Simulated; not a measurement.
# N6La3V2, a composed functional: a self-consistent calculation at fixed positions

Program: an electronic-structure code (development build), plane waves with its own PAW datasets. The cell is a slab in vacuum. It was generated, and needn't be a real material.

## Input

Lengths are in Å, energies in eV and positions fractional. Keys for the starting density, mixing and convergence are left out.

```yaml
crystal:
  lattice:
    - [3.897519, 0.0, 0.0]
    - [1.669522, -10.025009, 0.0]
    - [0.0, 0.0, 20.13630955]
  atoms:
    - { symbol: "N", position: [0.854862, 0.261914, 0.57787697] }
    - { symbol: "N", position: [0.379668, 0.2015, 0.48768616] }
    - { symbol: "N", position: [0.123797, 0.805761, 0.42212303] }
    - { symbol: "N", position: [0.541237, 0.89422, 0.51517007] }
    - { symbol: La, position: [0.976337, 0.035352, 0.49930312] }
    - { symbol: V, position: [0.34077, 0.264907, 0.57400376] }
    - { symbol: V, position: [0.575793, 0.808419, 0.42743602] }
    - { symbol: "N", position: [0.30756, 0.461114, 0.55072917] }
    - { symbol: "N", position: [0.701937, 0.61243, 0.43328585] }
    - { symbol: La, position: [0.854267, 0.390913, 0.46498907] }
    - { symbol: La, position: [0.141239, 0.690586, 0.54243124] }
kpoints:
  mp_grid: { grid: [5, 2, 1], shift: [0.5, 0.0, 0.0] }
magnetization:
  spin_polarized: false
scf:
  occupations: { method: fermi_dirac }
  lower_state_search: "off"
hamiltonian:
  pseudopotentials: { kind: paw }
  xc: { exchange: slater, correlation: none }
efield:
  axis: 3
  dipole_correction: true
  amplitude: 0.145
basis:
  ecutwfc: 420
```

## Result

- Free energy: -25565.7712 eV per cell, -2324.1610 eV per atom (its zero depends on the PAW datasets)
- Energy extrapolated to zero smearing: -25565.6586 eV per cell
- Valence electrons: 89
- k-points at the start of the run: 6
- Spin: not polarised

Electrons near each atom are the smooth valence density's integral over a sphere (radii in Å: N 1.02, La 1.40, V 1.40). The spheres may overlap, only waves up to 11 Å⁻¹ are summed, and the values aren't ionic charges.

| Atom | Electrons |
|---|---|
| N 1 | 4.74 |
| N 2 | 4.77 |
| N 3 | 4.78 |
| N 4 | 4.74 |
| La 5 | 8.28 |
| V 6 | 12.94 |
| V 7 | 12.99 |
| N 8 | 4.65 |
| N 9 | 4.59 |
| La 10 | 8.26 |
| La 11 | 8.20 |

Long-wave Fourier components of the smooth valence density, as its integral over the cell times exp(-iG·r), in electrons:

| h k l | d, Å | Re | Im |
|---|---|---|---|
| 0 0 1 | 20.136 | -82.4 | 0.10 |
| 0 0 2 | 10.068 | 64.5 | -0.25 |
| 0 1 0 | 10.025 | -0.25 | 0.06 |
| 0 1 1 | 8.974 | 12.3 | -2.30 |
| 0 1 -1 | 8.974 | -12.6 | 2.66 |
| 0 1 2 | 7.104 | -19.9 | 3.43 |
| 0 1 -2 | 7.104 | 22.3 | -5.08 |
| 0 0 3 | 6.712 | -40.4 | 0.46 |
| 0 1 3 | 5.577 | 20.8 | -3.17 |
| 0 1 -3 | 5.577 | -26.4 | 6.60 |
| 0 0 4 | 5.034 | 16.1 | -0.72 |
| 0 2 0 | 5.013 | -21.3 | 11.2 |
| 0 2 1 | 4.864 | 21.2 | -11.9 |
| 0 2 -1 | 4.864 | 15.7 | -8.08 |

This state isn't known to be the ground state.
